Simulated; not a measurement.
# NaI, a composed functional: a self-consistent calculation at fixed positions

Program: an electronic-structure code (development build), plane waves with its own PAW datasets. The cell matches entry 9008681 of the Crystallography Open Database, at 0.998 times its volume per atom.

## Input

Lengths are in Å, energies in eV and positions fractional. Keys for the starting density, mixing and convergence are left out.

```yaml
crystal:
  lattice:
    - [0.0, 3.234159, 3.234159]
    - [3.234159, 0.0, 3.234159]
    - [3.234159, 3.234159, 0.0]
  atoms:
    - { symbol: Na, position: [0.0, 0.0, 0.0] }
    - { symbol: I, position: [0.5, 0.5, 0.5] }
kpoints:
  mp_grid: { grid: [5, 5, 5], shift: [0.0, 0.0, 0.0] }
magnetization:
  spin_polarized: false
scf:
  occupations: { method: fermi_dirac }
  lower_state_search: "off"
hamiltonian:
  pseudopotentials: { kind: paw }
  xc:
    exchange: { pbe: { weight: 1.0, kappa: 0.689, mu: 0.1548 } }
    correlation: pbe
basis:
  ecutwfc: 420
```

## Result

- Free energy: -8931.2219 eV per cell, -4465.6109 eV per atom (its zero depends on the PAW datasets)
- Energy extrapolated to zero smearing: -8931.2219 eV per cell
- Valence electrons: 26
- k-points at the start of the run: 10
- Spin: not polarised

Electrons near each atom are the smooth valence density's integral over a sphere (radii in Å: Na 1.40, I 1.40). The spheres may overlap, only waves up to 11 Å⁻¹ are summed, and the values aren't ionic charges.

| Atom | Electrons |
|---|---|
| Na 1 | 8.19 |
| I 2 | 15.15 |

Long-wave Fourier components of the smooth valence density, as its integral over the cell times exp(-iG·r), in electrons:

| h k l | d, Å | Re | Im |
|---|---|---|---|
| 0 1 0 | 3.735 | -4.81 | 0.00 |
| 1 0 0 | 3.735 | -4.81 | 0.00 |
| 0 0 1 | 3.735 | -4.81 | 0.00 |
| 1 1 1 | 3.735 | -4.81 | 0.00 |
| 1 1 0 | 3.234 | 17.6 | 0.00 |
| 0 1 1 | 3.234 | 17.6 | 0.00 |
| 1 0 1 | 3.234 | 17.6 | 0.00 |
| 1 -1 0 | 2.287 | 13.5 | 0.00 |
| 0 1 -1 | 2.287 | 13.5 | 0.00 |
| 1 0 -1 | 2.287 | 13.5 | 0.00 |
| 1 2 1 | 2.287 | 13.5 | 0.00 |
| 2 1 1 | 2.287 | 13.5 | 0.00 |
| 1 1 2 | 2.287 | 13.5 | 0.00 |
| 1 2 0 | 1.950 | -0.99 | 0.00 |

This state isn't known to be the ground state.
